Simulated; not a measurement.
# ErMo, PBE: a self-consistent calculation at fixed positions

Program: an electronic-structure code (development build), plane waves with its own PAW datasets. The cell is a known structure type with other elements put in, at an estimated volume. It was generated, and needn't be a real material.

## Input

Lengths are in Å, energies in eV and positions fractional. Keys for the starting density, mixing and convergence are left out.

```yaml
crystal:
  lattice:
    - [0.0, 2.61261139, 2.61261139]
    - [2.61261139, 0.0, 2.61261139]
    - [2.61261139, 2.61261139, 0.0]
  atoms:
    - { symbol: Er, position: [0.0, 0.0, 0.0], spin: 3.0 }
    - { symbol: Mo, position: [0.5, 0.5, 0.5], spin: 2.0 }
kpoints:
  mp_grid: { grid: [6, 6, 6], shift: [0.0, 0.0, 0.0] }
magnetization:
  spin_polarized: true
scf:
  occupations: { method: fermi_dirac }
hamiltonian:
  pseudopotentials: { kind: paw }
  xc: pbe
basis:
  ecutwfc: 420
```

## Result

- Free energy: -17039.8770 eV per cell, -8519.9385 eV per atom (its zero depends on the PAW datasets)
- Energy extrapolated to zero smearing: -17039.8050 eV per cell
- Valence electrons: 36
- k-points at the start of the run: 112 (the crystal's symmetry wasn't imposed)
- Spin: collinear
- Total spin moment of the cell: about 2.6 μB

Electrons near each atom are the smooth valence density's integral over a sphere (radii in Å: Er 1.40, Mo 1.40). The spheres may overlap, only waves up to 11 Å⁻¹ are summed, and the values aren't ionic charges. The spin moments are the program's own, from other spheres that don't overlap.

| Atom | Electrons | Spin moment, μB |
|---|---|---|
| Er 1 | 20.72 | 2.59 |
| Mo 2 | 13.03 | -0.01 |

Long-wave Fourier components of the smooth valence density, as its integral over the cell times exp(-iG·r), in electrons:

| h k l | d, Å | Re | Im |
|---|---|---|---|
| 0 0 1 | 3.017 | 6.73 | 0.00 |
| 0 1 0 | 3.017 | 6.73 | 0.00 |
| 1 0 0 | 3.017 | 6.73 | 0.00 |
| 1 1 1 | 3.017 | 6.73 | 0.00 |
| 0 1 1 | 2.613 | 19.7 | 0.00 |
| 1 0 1 | 2.613 | 19.7 | 0.00 |
| 1 1 0 | 2.613 | 19.7 | 0.00 |
| 0 1 -1 | 1.847 | 12.9 | 0.00 |
| 1 0 -1 | 1.847 | 12.9 | 0.00 |
| 1 1 2 | 1.847 | 12.9 | 0.00 |
| 1 2 1 | 1.847 | 12.9 | 0.00 |
| 1 -1 0 | 1.847 | 12.9 | 0.00 |
| 2 1 1 | 1.847 | 12.9 | 0.00 |
| 0 1 2 | 1.575 | 4.62 | 0.00 |

This state isn't known to be the ground state. An open f shell has many self-consistent states, and a run often ends in a higher one.
